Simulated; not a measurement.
# CH4, PBE: a self-consistent calculation at fixed positions

Program: an electronic-structure code (development build), plane waves with its own PAW datasets. The system is an isolated atom, molecule or cluster in a periodic box.

## Input

Lengths are in Å, energies in eV and positions fractional. Keys for the starting density, mixing and convergence are left out.

```yaml
crystal:
  lattice:
    - [13.313263, 0.0, 0.0]
    - [0.0, 13.076415, 0.0]
    - [0.0, 0.0, 13.441196]
  atoms:
    - { symbol: C, position: [0.502847227, 0.502960573, 0.507592115] }
    - { symbol: H, position: [0.443523753, 0.452801201, 0.534183613] }
    - { symbol: H, position: [0.523139348, 0.548442861, 0.560697691] }
    - { symbol: H, position: [0.556476247, 0.451557139, 0.477577909] }
    - { symbol: H, position: [0.473277946, 0.538583092, 0.439302309] }
kpoints:
  mp_grid: { grid: [1, 1, 1], shift: [0.0, 0.0, 0.0] }
magnetization:
  spin_polarized: false
scf:
  occupations: { method: fixed }
  lower_state_search: "off"
hamiltonian:
  pseudopotentials: { kind: paw }
  xc: pbe
basis:
  ecutwfc: 420
```

## Result

- Free energy: -315.2486 eV per cell, -63.0497 eV per atom (its zero depends on the PAW datasets)
- Valence electrons: 8
- k-points at the start of the run: 1
- Spin: not polarised

Electrons near each atom are the smooth valence density's integral over a sphere (radii in Å: C 1.06, H 0.66). The spheres may overlap, only waves up to 11 Å⁻¹ are summed, and the values aren't ionic charges.

| Atom | Electrons |
|---|---|
| C 1 | 4.76 |
| H 2 | 0.88 |
| H 3 | 1.04 |
| H 4 | 0.91 |
| H 5 | 0.86 |

Long-wave Fourier components of the smooth valence density, as its integral over the cell times exp(-iG·r), in electrons:

| h k l | d, Å | Re | Im |
|---|---|---|---|
| 0 0 1 | 13.441 | -7.64 | 0.26 |
| 1 0 0 | 13.313 | -7.66 | 0.05 |
| 0 1 0 | 13.076 | -7.64 | 0.03 |
| 1 0 1 | 9.459 | 7.32 | -0.30 |
| 1 0 -1 | 9.459 | 7.31 | 0.20 |
| 0 1 1 | 9.373 | 7.31 | -0.25 |
| 0 1 -1 | 9.373 | 7.30 | 0.24 |
| 1 1 0 | 9.329 | 7.32 | -0.10 |
| 1 -1 0 | 9.329 | 7.32 | 0.01 |
| 1 1 1 | 7.664 | -7.00 | 0.26 |
| 1 1 -1 | 7.664 | -6.99 | -0.10 |
| 1 -1 1 | 7.664 | -7.00 | 0.31 |
| 1 -1 -1 | 7.664 | -6.99 | -0.27 |
| 0 0 2 | 6.721 | 6.67 | -0.48 |

This state isn't known to be the ground state.
